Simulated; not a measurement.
# Pr2Co2SiC, r2SCAN: a self-consistent calculation at fixed positions

Program: an electronic-structure code (development build), plane waves with its own PAW datasets. The cell is a known structure type with other elements put in, at an estimated volume. It was generated, and needn't be a real material.

## Input

Lengths are in Å, energies in eV and positions fractional. Keys for the starting density, mixing and convergence are left out.

```yaml
crystal:
  lattice:
    - [-1.97490726, 3.0254101, 4.41995874]
    - [3.94981354, 0.0, 0.0]
    - [1.97490726, 3.0254101, -4.41995874]
  atoms:
    - { symbol: Pr, position: [0.30941, 0.80941, 0.69059], spin: 2.0 }
    - { symbol: Pr, position: [0.69059, 0.19059, 0.30941], spin: 2.0 }
    - { symbol: Co, position: [0.7949, 0.5, 0.7949], spin: 3.0 }
    - { symbol: Co, position: [0.2051, 0.5, 0.2051], spin: 3.0 }
    - { symbol: Si, position: [0.0, 0.0, 0.0], spin: 0.0 }
    - { symbol: C, position: [0.5, 0.5, 0.5], spin: 0.0 }
kpoints:
  mp_grid: { grid: [4, 5, 4], shift: [0.0, 0.0, 0.0] }
magnetization:
  spin_polarized: true
scf:
  occupations: { method: tetrahedron }
hamiltonian:
  pseudopotentials: { kind: paw }
  xc: r2scan
basis:
  ecutwfc: 500
```

## Result

- Free energy: -25053.8842 eV per cell, -4175.6474 eV per atom (its zero depends on the PAW datasets)
- Valence electrons: 68
- k-points at the start of the run: 27
- Spin: collinear
- Total spin moment of the cell: about 4.9 μB

Electrons near each atom are the smooth valence density's integral over a sphere (radii in Å: Pr 1.40, Co 1.39, Si 1.40, C 1.06). The spheres may overlap, only waves up to 11 Å⁻¹ are summed, and the values aren't ionic charges. The spin moments are the program's own, from other spheres that don't overlap.

| Atom | Electrons | Spin moment, μB |
|---|---|---|
| Pr 1 | 10.49 | 2.04 |
| Pr 2 | 10.49 | 2.04 |
| Co 3 | 17.35 | 0.17 |
| Co 4 | 17.35 | 0.17 |
| Si 5 | 3.59 | -0.01 |
| C 6 | 4.03 | 0.02 |

Long-wave Fourier components of the smooth valence density, as its integral over the cell times exp(-iG·r), in electrons:

| h k l | d, Å | Re | Im |
|---|---|---|---|
| 0 0 1 | 4.993 | 0.92 | 0.00 |
| 1 0 0 | 4.993 | 0.92 | 0.00 |
| 1 0 -1 | 4.420 | 22.6 | 0.00 |
| 0 1 0 | 3.606 | -23.5 | 0.00 |
| 1 -1 -1 | 3.606 | -23.5 | 0.00 |
| 0 1 1 | 3.308 | -16.1 | 0.00 |
| 1 -1 0 | 3.308 | -16.1 | 0.00 |
| 1 0 1 | 3.025 | -6.52 | 0.00 |
| 1 0 -2 | 2.649 | 13.5 | 0.00 |
| 2 0 -1 | 2.649 | 13.5 | 0.00 |
| 1 -1 -2 | 2.648 | 3.01 | 0.00 |
| 2 -1 -1 | 2.648 | 3.01 | 0.00 |
| 0 1 -1 | 2.648 | 3.01 | 0.00 |
| 1 1 0 | 2.648 | 3.01 | 0.00 |

A later search on this cell and these settings reached a state 1.1 meV per atom lower, so the state above isn't the ground state. An open f shell has many self-consistent states, and a run often ends in a higher one.
